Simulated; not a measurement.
# W2Ru6, LDA with spin-orbit coupling: a self-consistent calculation at fixed positions

Program: an electronic-structure code (development build), plane waves with its own PAW datasets. The cell is a known structure type with other elements put in, at an estimated volume. It was generated, and needn't be a real material.

## Input

Lengths are in Å, energies in eV and positions fractional. Keys for the starting density, mixing and convergence are left out.

```yaml
crystal:
  lattice:
    - [5.547776, 0.0, 0.0]
    - [-2.773888, 4.804519, 0.0]
    - [0.0, 0.0, 4.425606]
  atoms:
    - { symbol: W, position: [0.3333, 0.6667, 0.25] }
    - { symbol: W, position: [0.6666, 0.3333, 0.75] }
    - { symbol: Ru, position: [0.833, 0.666, 0.25] }
    - { symbol: Ru, position: [0.167, 0.833, 0.75] }
    - { symbol: Ru, position: [0.334, 0.167, 0.25] }
    - { symbol: Ru, position: [0.167, 0.334, 0.75] }
    - { symbol: Ru, position: [0.833, 0.167, 0.25] }
    - { symbol: Ru, position: [0.666, 0.833, 0.75] }
kpoints:
  mp_grid: { grid: [4, 4, 4], shift: [0.0, 0.0, 0.5] }
magnetization:
  noncollinear: true
  spin_orbit: true
scf:
  occupations: { method: fermi_dirac }
hamiltonian:
  pseudopotentials: { kind: paw_fr }
  xc: lda
basis:
  ecutwfc: 420
```

## Result

- Free energy: -54865.8456 eV per cell, -6858.2307 eV per atom (its zero depends on the PAW datasets)
- Energy extrapolated to zero smearing: -54865.6998 eV per cell
- Valence electrons: 124
- k-points at the start of the run: 14
- Spin: spinor wavefunctions, with every site's spin moment under 0.01 μB

Electrons near each atom are the smooth valence density's integral over a sphere (radii in Å: W 1.40, Ru 1.40). The spheres may overlap, only waves up to 11 Å⁻¹ are summed, and the values aren't ionic charges.

| Atom | Electrons |
|---|---|
| W 1 | 12.53 |
| W 2 | 12.53 |
| Ru 3 | 15.33 |
| Ru 4 | 15.33 |
| Ru 5 | 15.33 |
| Ru 6 | 15.33 |
| Ru 7 | 15.33 |
| Ru 8 | 15.33 |

Long-wave Fourier components of the smooth valence density, as its integral over the cell times exp(-iG·r), in electrons:

| h k l | d, Å | Re | Im |
|---|---|---|---|
| 0 1 0 | 4.804 | 2.11 | 0.00 |
| 1 0 0 | 4.804 | 2.10 | 0.00 |
| 1 -1 0 | 4.804 | 2.10 | 0.00 |
| 0 1 1 | 3.255 | -4.18 | 0.00 |
| 0 1 -1 | 3.255 | 4.18 | 0.00 |
| 1 0 1 | 3.255 | 4.18 | 0.00 |
| 1 0 -1 | 3.255 | -4.18 | 0.00 |
| 1 -1 1 | 3.255 | -4.18 | 0.00 |
| 1 -1 -1 | 3.255 | 4.18 | 0.00 |
| 1 1 0 | 2.774 | -4.55 | 0.00 |
| 1 -2 0 | 2.774 | -4.55 | 0.00 |
| 2 -1 0 | 2.774 | -4.55 | 0.01 |
| 0 2 0 | 2.402 | -27.9 | 0.00 |
| 2 0 0 | 2.402 | -27.9 | 0.00 |

This state isn't known to be the ground state.
